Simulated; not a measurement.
# SnTbMgPd, a composed functional: a self-consistent calculation at fixed positions

Program: an electronic-structure code (development build), plane waves with its own PAW datasets. The cell is a known structure type with other elements put in, then strained and with its atoms displaced. It was generated, and needn't be a real material.

## Input

Lengths are in Å, energies in eV and positions fractional. Keys for the starting density, mixing and convergence are left out.

```yaml
crystal:
  lattice:
    - [0.023539, 3.367512, 3.391584]
    - [3.34564, -0.010673, 3.425796]
    - [3.363707, 3.419791, -0.02874]
  atoms:
    - { symbol: Sn, position: [0.983328, 0.020148, 0.994841] }
    - { symbol: Tb, position: [0.698243, 0.708266, 0.821795] }
    - { symbol: Mg, position: [0.542245, 0.498353, 0.545078] }
    - { symbol: Pd, position: [0.20454, 0.241207, 0.24031] }
kpoints:
  mp_grid: { grid: [5, 5, 5], shift: [0.5, 0.5, 0.5] }
magnetization:
  spin_polarized: false
scf:
  occupations: { method: fermi_dirac }
  lower_state_search: "off"
hamiltonian:
  pseudopotentials: { kind: paw }
  xc: { exchange: { rpbe: 0.68, slater: 0.32 }, correlation: vwn5 }
basis:
  ecutwfc: 420
```

## Result

- Free energy: -24854.2372 eV per cell, -6213.5593 eV per atom (its zero depends on the PAW datasets)
- Energy extrapolated to zero smearing: -24853.8304 eV per cell
- Valence electrons: 61
- k-points at the start of the run: 63
- Spin: not polarised

Electrons near each atom are the smooth valence density's integral over a sphere (radii in Å: Sn 1.40, Tb 1.40, Mg 1.40, Pd 1.40). The spheres may overlap, only waves up to 11 Å⁻¹ are summed, and the values aren't ionic charges.

| Atom | Electrons |
|---|---|
| Sn 1 | 12.55 |
| Tb 2 | 17.22 |
| Mg 3 | 9.22 |
| Pd 4 | 17.35 |

Long-wave Fourier components of the smooth valence density, as its integral over the cell times exp(-iG·r), in electrons:

| h k l | d, Å | Re | Im |
|---|---|---|---|
| 0 0 1 | 3.950 | 9.38 | 1.18 |
| 0 1 0 | 3.921 | -0.90 | -1.81 |
| 1 1 1 | 3.906 | -0.35 | 3.23 |
| 1 0 0 | 3.870 | 1.72 | 2.93 |
| 1 1 0 | 3.423 | -6.39 | -13.6 |
| 1 0 1 | 3.398 | -9.35 | -5.45 |
| 0 1 1 | 3.343 | -8.91 | -1.96 |
| 0 1 -1 | 2.434 | 29.6 | 7.11 |
| 1 1 2 | 2.398 | 28.3 | -3.10 |
| 1 2 1 | 2.393 | 29.1 | 3.90 |
| 2 1 1 | 2.390 | 26.6 | 6.37 |
| 1 0 -1 | 2.389 | 28.7 | 9.36 |
| 1 -1 0 | 2.369 | 30.7 | 2.44 |
| 1 1 -1 | 2.070 | -5.30 | -3.80 |

This state isn't known to be the ground state.
